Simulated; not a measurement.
# NiO2Cu, PBE: a self-consistent calculation at fixed positions

Program: an electronic-structure code (development build), plane waves with its own PAW datasets. The cell is a known structure type with other elements put in, then strained and with its atoms displaced. It was generated, and needn't be a real material.

## Input

Lengths are in Å, energies in eV and positions fractional. Keys for the starting density, mixing and convergence are left out.

```yaml
crystal:
  lattice:
    - [1.623602, -2.62388, 0.102461]
    - [-1.474932, 0.737362, 5.652268]
    - [-1.531976, -2.57098, 0.039816]
  atoms:
    - { symbol: Ni, position: [0.940408, 0.505353, 0.546647] }
    - { symbol: O, position: [0.192889, 0.325074, 0.904675] }
    - { symbol: O, position: [0.77628, 0.666074, 0.174146] }
    - { symbol: Cu, position: [0.945205, 0.013791, 0.068657] }
kpoints:
  mp_grid: { grid: [7, 3, 7], shift: [0.5, 0.0, 0.5] }
magnetization:
  spin_polarized: false
scf:
  occupations: { method: fermi_dirac }
  lower_state_search: "off"
hamiltonian:
  pseudopotentials: { kind: paw }
  xc: pbe
basis:
  ecutwfc: 420
```

## Result

- Free energy: -13596.9691 eV per cell, -3399.2423 eV per atom (its zero depends on the PAW datasets)
- Energy extrapolated to zero smearing: -13596.9170 eV per cell
- Valence electrons: 49
- k-points at the start of the run: 74
- Spin: not polarised

Electrons near each atom are the smooth valence density's integral over a sphere (radii in Å: Ni 1.38, O 0.95, Cu 1.40). The spheres may overlap, only waves up to 11 Å⁻¹ are summed, and the values aren't ionic charges.

| Atom | Electrons |
|---|---|
| Ni 1 | 18.19 |
| O 2 | 5.64 |
| O 3 | 5.66 |
| Cu 4 | 18.78 |

Long-wave Fourier components of the smooth valence density, as its integral over the cell times exp(-iG·r), in electrons:

| h k l | d, Å | Re | Im |
|---|---|---|---|
| 0 1 0 | 5.698 | -4.31 | -1.11 |
| 0 2 0 | 2.849 | 22.4 | -3.60 |
| 1 -1 0 | 2.674 | 6.67 | 1.08 |
| 1 0 0 | 2.652 | 26.7 | 9.41 |
| 0 0 1 | 2.626 | 5.42 | -3.34 |
| 1 0 1 | 2.585 | 7.96 | -3.25 |
| 0 1 1 | 2.532 | 25.8 | -11.1 |
| 1 -1 1 | 2.446 | 24.8 | 1.41 |
| 1 1 1 | 2.272 | 18.1 | -0.90 |
| 0 1 -1 | 2.261 | 16.3 | 5.30 |
| 1 -2 0 | 2.241 | 14.5 | 10.7 |
| 1 1 0 | 2.203 | -5.22 | -1.47 |
| 0 2 1 | 2.091 | -6.55 | -1.70 |
| 1 -2 1 | 2.015 | -4.07 | 0.49 |

This state isn't known to be the ground state.
